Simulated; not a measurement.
# Pt3In2Sr4, a composed functional: a self-consistent calculation at fixed positions

Program: an electronic-structure code (development build), plane waves with its own PAW datasets. The cell is a crystal's, with a point defect. It was generated, and needn't be a real material.

## Input

Lengths are in Å, energies in eV and positions fractional. Keys for the starting density, mixing and convergence are left out.

```yaml
crystal:
  lattice:
    - [5.381015, 3.054768, 0.08448]
    - [5.274911, -2.872885, -0.067167]
    - [1.949599, -0.171166, -7.976496]
  atoms:
    - { symbol: Pt, position: [0.300912, 0.988448, 0.985648] }
    - { symbol: Pt, position: [0.719507, 0.003969, 0.015155] }
    - { symbol: Pt, position: [0.007623, 0.263997, 0.522449] }
    - { symbol: In, position: [0.168284, 0.853678, 0.75844] }
    - { symbol: In, position: [0.868635, 0.133418, 0.256087] }
    - { symbol: Sr, position: [0.524385, 0.198262, 0.632288] }
    - { symbol: Sr, position: [0.798049, 0.493164, 0.851565] }
    - { symbol: Sr, position: [0.50798, 0.784246, 0.354138] }
    - { symbol: Sr, position: [0.205832, 0.487049, 0.157916] }
kpoints:
  mp_grid: { grid: [4, 4, 3], shift: [0.5, 0.5, 0.5] }
magnetization:
  spin_polarized: false
scf:
  occupations: { method: fermi_dirac }
  lower_state_search: "off"
hamiltonian:
  pseudopotentials: { kind: paw }
  xc: { exchange: b88, correlation: pbe }
basis:
  ecutwfc: 420
```

## Result

- Free energy: -63160.5141 eV per cell, -7017.8349 eV per atom (its zero depends on the PAW datasets)
- Energy extrapolated to zero smearing: -63160.4411 eV per cell
- Valence electrons: 120
- k-points at the start of the run: 24
- Spin: not polarised

Electrons near each atom are the smooth valence density's integral over a sphere (radii in Å: Pt 1.40, In 1.40, Sr 1.40). The spheres may overlap, only waves up to 11 Å⁻¹ are summed, and the values aren't ionic charges.

| Atom | Electrons |
|---|---|
| Pt 1 | 16.97 |
| Pt 2 | 16.94 |
| Pt 3 | 16.97 |
| In 4 | 11.62 |
| In 5 | 11.51 |
| Sr 6 | 8.05 |
| Sr 7 | 8.09 |
| Sr 8 | 8.06 |
| Sr 9 | 8.06 |

Long-wave Fourier components of the smooth valence density, as its integral over the cell times exp(-iG·r), in electrons:

| h k l | d, Å | Re | Im |
|---|---|---|---|
| 0 0 1 | 7.972 | 15.8 | 1.50 |
| 1 0 0 | 5.243 | 9.65 | -0.24 |
| 1 1 0 | 5.173 | 5.18 | -16.5 |
| 0 1 0 | 5.039 | 31.5 | -14.4 |
| 1 1 1 | 4.903 | 2.13 | 14.5 |
| 0 1 1 | 4.603 | 16.3 | 15.3 |
| 1 0 1 | 4.539 | -3.13 | 0.30 |
| 1 0 -1 | 4.237 | -18.3 | -0.68 |
| 0 0 2 | 3.986 | 14.5 | -2.13 |
| 0 1 -1 | 3.983 | 22.7 | 14.7 |
| 1 1 -1 | 3.934 | -9.84 | 11.8 |
| 1 1 2 | 3.597 | -0.46 | -8.33 |
| 0 1 2 | 3.400 | 1.37 | -11.7 |
| 1 0 2 | 3.294 | -7.53 | -1.11 |

This state isn't known to be the ground state.
